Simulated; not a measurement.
# Au4Se8Na4, PBE: a self-consistent calculation at fixed positions

Program: an electronic-structure code (development build), plane waves with its own PAW datasets. The cell is a slab in vacuum. It was generated, and needn't be a real material.

## Input

Lengths are in Å, energies in eV and positions fractional. Keys for the starting density, mixing and convergence are left out.

```yaml
crystal:
  lattice:
    - [6.770906, 0.0, 0.0]
    - [0.0327, -8.405606, 0.0]
    - [0.0, 0.0, 22.41503979]
  atoms:
    - { symbol: Au, position: [0.895884, 0.61503, 0.46010738] }
    - { symbol: Au, position: [0.268144, 0.14439, 0.62328455] }
    - { symbol: Au, position: [0.730846, 0.394044, 0.61392941] }
    - { symbol: Au, position: [0.449595, 0.906017, 0.44179646] }
    - { symbol: Se, position: [0.101806, 0.839862, 0.50932116] }
    - { symbol: Se, position: [0.055788, 0.333498, 0.56470093] }
    - { symbol: Se, position: [0.564722, 0.12535, 0.56657784] }
    - { symbol: Se, position: [0.626497, 0.660677, 0.51378189] }
    - { symbol: Na, position: [0.399965, 0.38262, 0.47719506] }
    - { symbol: Na, position: [0.749682, 0.870365, 0.60829587] }
    - { symbol: Na, position: [0.311757, 0.623122, 0.6183348] }
    - { symbol: Na, position: [0.891148, 0.160034, 0.45657145] }
    - { symbol: Se, position: [0.189195, 0.58441, 0.38293259] }
    - { symbol: Se, position: [0.268083, 0.061351, 0.3907443] }
    - { symbol: Se, position: [0.737039, 0.446358, 0.39565482] }
    - { symbol: Se, position: [0.713423, 0.903705, 0.37671545] }
kpoints:
  mp_grid: { grid: [3, 2, 1], shift: [0.0, 0.0, 0.0] }
magnetization:
  spin_polarized: false
scf:
  occupations: { method: fermi_dirac }
hamiltonian:
  pseudopotentials: { kind: paw }
  xc: pbe
basis:
  ecutwfc: 420
efield:
  axis: 3
  dipole_correction: true
```

## Result

- Free energy: -102293.6857 eV per cell, -6393.3554 eV per atom (its zero depends on the PAW datasets)
- Energy extrapolated to zero smearing: -102293.4317 eV per cell
- Valence electrons: 240
- k-points at the start of the run: 4
- Spin: not polarised

Electrons near each atom are the smooth valence density's integral over a sphere (radii in Å: Au 1.40, Se 1.40, Na 1.40). The spheres may overlap, only waves up to 11 Å⁻¹ are summed, and the values aren't ionic charges.

| Atom | Electrons |
|---|---|
| Au 1 | 18.15 |
| Au 2 | 17.82 |
| Au 3 | 17.71 |
| Au 4 | 18.11 |
| Se 5 | 14.83 |
| Se 6 | 14.99 |
| Se 7 | 15.01 |
| Se 8 | 15.20 |
| Na 9 | 8.24 |
| Na 10 | 8.26 |
| Na 11 | 8.13 |
| Na 12 | 8.23 |
| Se 13 | 14.66 |
| Se 14 | 15.21 |
| Se 15 | 14.97 |
| Se 16 | 14.90 |

Long-wave Fourier components of the smooth valence density, as the integral over the cell of the density times exp(-iG·r), in electrons:

| h k l | d, Å | Re | Im |
|---|---|---|---|
| 0 0 1 | 22.415 | -203 | -4.53 |
| 0 0 2 | 11.207 | 112 | 8.20 |
| 0 1 0 | 8.406 | -1.31 | 2.89 |
| 0 1 1 | 7.870 | 27.1 | -9.09 |
| 0 1 -1 | 7.870 | -23.0 | -2.68 |
| 0 0 3 | 7.472 | -10.8 | -10.3 |
| 1 0 0 | 6.771 | -8.96 | 9.28 |
| 0 1 2 | 6.724 | -41.8 | 17.8 |
| 0 1 -2 | 6.724 | 34.6 | 8.86 |
| 1 0 1 | 6.482 | 8.14 | -12.4 |
| 1 0 -1 | 6.482 | 4.51 | -6.63 |
| 1 0 2 | 5.795 | -1.36 | 13.3 |
| 1 0 -2 | 5.795 | 1.69 | 5.73 |
| 0 0 4 | 5.604 | -54.6 | 10.7 |

This state isn't known to be the ground state.
